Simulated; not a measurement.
# MnKCs2F6, r2SCAN +U: a self-consistent calculation at fixed positions

Program: an electronic-structure code (development build), plane waves with its own PAW datasets. The cell matches entry 1522258 of the Crystallography Open Database, at 1.004 times its volume per atom.

## Input

Lengths are in Å, energies in eV and positions fractional. Keys for the starting density, mixing and convergence are left out.

```yaml
crystal:
  lattice:
    - [0.0, 4.53915596, 4.53915596]
    - [4.53915596, 0.0, 4.53915596]
    - [4.53915596, 4.53915596, 0.0]
  atoms:
    - { symbol: Mn, position: [0.0, 0.0, 0.0], spin: 4.5 }
    - { symbol: K, position: [0.5, 0.5, 0.5] }
    - { symbol: Cs, position: [0.25, 0.25, 0.25] }
    - { symbol: Cs, position: [0.75, 0.75, 0.75] }
    - { symbol: F, position: [0.213, 0.213, 0.787] }
    - { symbol: F, position: [0.787, 0.787, 0.213] }
    - { symbol: F, position: [0.787, 0.213, 0.213] }
    - { symbol: F, position: [0.213, 0.787, 0.787] }
    - { symbol: F, position: [0.213, 0.787, 0.213] }
    - { symbol: F, position: [0.787, 0.213, 0.787] }
kpoints:
  mp_grid: { grid: [4, 4, 4], shift: [0.0, 0.0, 0.0] }
magnetization:
  spin_polarized: true
scf:
  occupations: { method: fermi_dirac, width: 0.012 }
hamiltonian:
  pseudopotentials: { kind: paw }
  xc: r2scan
  hubbard:
    projectors: all-electron-ortho-atomic
    sites: [{ species: Mn, l: d, u_eff: 2.09 }]
basis:
  ecutwfc: 500
```

## Result

- Free energy: -21688.8607 eV per cell, -2168.8861 eV per atom (its zero depends on the PAW datasets)
- Energy extrapolated to zero smearing: -21688.8607 eV per cell
- Valence electrons: 84
- k-points at the start of the run: 36 (the crystal's symmetry wasn't imposed)
- Spin: collinear
- Total spin moment of the cell: about 4.0 μB

Electrons near each atom are the smooth valence density's integral over a sphere (radii in Å: Mn 1.40, K 1.40, Cs 1.40, F 0.96). The spheres may overlap, only waves up to 11 Å⁻¹ are summed, and the values aren't ionic charges. The spin moments are the program's own, from other spheres that don't overlap.

| Atom | Electrons | Spin moment, μB |
|---|---|---|
| Mn 1 | 15.04 | 3.37 |
| K 2 | 7.87 | 0.00 |
| Cs 3 | 6.69 | 0.00 |
| Cs 4 | 6.69 | 0.00 |
| F 5 | 6.73 | -0.02 |
| F 6 | 6.73 | -0.02 |
| F 7 | 6.75 | 0.05 |
| F 8 | 6.75 | 0.05 |
| F 9 | 6.75 | 0.05 |
| F 10 | 6.75 | 0.05 |

Eigenvalues of the Hubbard occupation matrices (spin up; spin down):

- Mn 1 3d: 0.33 0.99 0.99 0.99 0.99; 0.07 0.07 0.07 0.16 0.19

Long-wave Fourier components of the smooth valence density, as its integral over the cell times exp(-iG·r), in electrons:

| h k l | d, Å | Re | Im |
|---|---|---|---|
| 0 0 1 | 5.241 | 14.7 | 0.00 |
| 0 1 0 | 5.241 | 14.7 | 0.00 |
| 1 0 0 | 5.241 | 14.7 | 0.00 |
| 1 1 1 | 5.241 | 14.7 | 0.00 |
| 0 1 1 | 4.539 | 22.3 | 0.00 |
| 1 0 1 | 4.539 | 22.3 | 0.00 |
| 1 1 0 | 4.539 | 22.5 | 0.00 |
| 0 1 -1 | 3.210 | 13.6 | 0.00 |
| 1 0 -1 | 3.210 | 13.6 | 0.00 |
| 1 1 2 | 3.210 | 13.5 | 0.00 |
| 1 -1 0 | 3.210 | 13.5 | 0.00 |
| 1 2 1 | 3.210 | 13.6 | 0.00 |
| 2 1 1 | 3.210 | 13.6 | 0.00 |
| 0 1 2 | 2.737 | 3.00 | 0.00 |

This state isn't known to be the ground state.
